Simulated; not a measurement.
# ZnN2Be2, PBE: a self-consistent calculation at fixed positions

Program: an electronic-structure code (development build), plane waves with its own PAW datasets. The cell is a known structure type with other elements put in, then strained and with its atoms displaced. It was generated, and needn't be a real material.

## Input

Lengths are in Å, energies in eV and positions fractional. Keys for the starting density, mixing and convergence are left out.

```yaml
crystal:
  lattice:
    - [1.402302, 2.462756, -0.020824]
    - [-1.415917, 2.470616, -0.025941]
    - [0.00881, -0.046485, 4.90168]
  atoms:
    - { symbol: Zn, position: [0.998266, 0.985662, 0.990789] }
    - { symbol: "N", position: [0.307393, 0.347412, 0.280191] }
    - { symbol: "N", position: [0.689425, 0.625104, 0.724401] }
    - { symbol: Be, position: [0.314235, 0.335687, 0.62387] }
    - { symbol: Be, position: [0.682748, 0.669871, 0.385554] }
kpoints:
  mp_grid: { grid: [7, 7, 4], shift: [0.0, 0.0, 0.0] }
magnetization:
  spin_polarized: false
scf:
  occupations: { method: tetrahedron }
  lower_state_search: "off"
hamiltonian:
  pseudopotentials: { kind: paw }
  xc: pbe
basis:
  ecutwfc: 420
```

## Result

- Free energy: -4274.5344 eV per cell, -854.9069 eV per atom (its zero depends on the PAW datasets)
- Valence electrons: 26
- k-points at the start of the run: 99
- Spin: not polarised

Electrons near each atom are the smooth valence density's integral over a sphere (radii in Å: Zn 1.40, N 1.02, Be 1.31). The spheres may overlap, only waves up to 11 Å⁻¹ are summed, and the values aren't ionic charges.

| Atom | Electrons |
|---|---|
| Zn 1 | 11.99 |
| N 2 | 5.25 |
| N 3 | 5.30 |
| Be 4 | 4.44 |
| Be 5 | 4.39 |

Long-wave Fourier components of the smooth valence density, as its integral over the cell times exp(-iG·r), in electrons:

| h k l | d, Å | Re | Im |
|---|---|---|---|
| 0 0 1 | 4.901 | 6.82 | 0.65 |
| 1 1 0 | 2.466 | 4.22 | 0.48 |
| 0 1 0 | 2.453 | 3.35 | 0.35 |
| 0 0 2 | 2.450 | 2.02 | 1.03 |
| 1 0 0 | 2.441 | 5.12 | 0.06 |
| 1 1 -1 | 2.220 | 3.52 | -0.12 |
| 0 1 -1 | 2.204 | 11.2 | 0.68 |
| 1 0 -1 | 2.191 | 11.7 | -0.21 |
| 1 1 1 | 2.187 | 11.5 | 1.49 |
| 0 1 1 | 2.183 | 4.10 | 0.77 |
| 1 0 1 | 2.180 | 3.03 | 0.48 |
| 1 1 -2 | 1.755 | 8.16 | 0.23 |
| 0 1 -2 | 1.744 | 6.80 | -0.05 |
| 1 0 -2 | 1.735 | 5.66 | -0.62 |

This state isn't known to be the ground state.
